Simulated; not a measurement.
# Zr6Au2, a composed functional: a self-consistent calculation at fixed positions

Program: an electronic-structure code (development build), plane waves with its own PAW datasets. The cell is a crystal's, with a point defect. It was generated, and needn't be a real material.

## Input

Lengths are in Å, energies in eV and positions fractional. Keys for the starting density, mixing and convergence are left out.

```yaml
crystal:
  lattice:
    - [5.457208, 0.003505, 0.009136]
    - [0.003505, 5.453256, -0.002663]
    - [0.009136, -0.002663, 5.458249]
  atoms:
    - { symbol: Zr, position: [0.995213, 0.003568, 0.008309] }
    - { symbol: Au, position: [0.510564, 0.506829, 0.4838] }
    - { symbol: Zr, position: [0.242321, 0.993858, 0.510247] }
    - { symbol: Zr, position: [0.517992, 0.748996, 0.013761] }
    - { symbol: Au, position: [0.761624, 0.004533, 0.514275] }
    - { symbol: Zr, position: [0.510827, 0.251482, 0.006653] }
    - { symbol: Zr, position: [0.993924, 0.502338, 0.748568] }
    - { symbol: Zr, position: [0.0104, 0.50694, 0.236619] }
kpoints:
  mp_grid: { grid: [4, 4, 4], shift: [0.0, 0.5, 0.0] }
magnetization:
  spin_polarized: false
scf:
  occupations: { method: fermi_dirac }
  lower_state_search: "off"
hamiltonian:
  pseudopotentials: { kind: paw }
  xc: { exchange: r2scan, correlation: pbe }
basis:
  ecutwfc: 500
```

## Result

- Free energy: -51491.2900 eV per cell, -6436.4112 eV per atom (its zero depends on the PAW datasets)
- Energy extrapolated to zero smearing: -51491.1572 eV per cell
- Valence electrons: 110
- k-points at the start of the run: 32
- Spin: not polarised

Electrons near each atom are the smooth valence density's integral over a sphere (radii in Å: Zr 1.40, Au 1.40). The spheres may overlap, only waves up to 11 Å⁻¹ are summed, and the values aren't ionic charges.

| Atom | Electrons |
|---|---|
| Zr 1 | 10.24 |
| Au 2 | 17.98 |
| Zr 3 | 10.05 |
| Zr 4 | 10.20 |
| Au 5 | 17.99 |
| Zr 6 | 10.18 |
| Zr 7 | 10.20 |
| Zr 8 | 10.24 |

Long-wave Fourier components of the smooth valence density, as its integral over the cell times exp(-iG·r), in electrons:

| h k l | d, Å | Re | Im |
|---|---|---|---|
| 0 0 1 | 5.458 | -12.6 | -1.26 |
| 1 0 0 | 5.457 | -5.05 | 9.55 |
| 0 1 0 | 5.453 | -0.20 | 0.95 |
| 1 0 1 | 3.866 | 4.32 | -3.70 |
| 1 1 0 | 3.860 | 8.26 | 5.61 |
| 0 1 -1 | 3.860 | -1.33 | -3.42 |
| 0 1 1 | 3.856 | -0.07 | 2.11 |
| 1 -1 0 | 3.855 | 7.58 | 6.23 |
| 1 0 -1 | 3.853 | 7.02 | -8.03 |
| 1 1 1 | 3.154 | -8.66 | -5.96 |
| 1 -1 1 | 3.153 | -6.69 | -7.02 |
| 1 1 -1 | 3.149 | -8.09 | -3.06 |
| 1 -1 -1 | 3.144 | -6.73 | -3.85 |
| 0 0 2 | 2.729 | 31.5 | -3.24 |

This state isn't known to be the ground state.
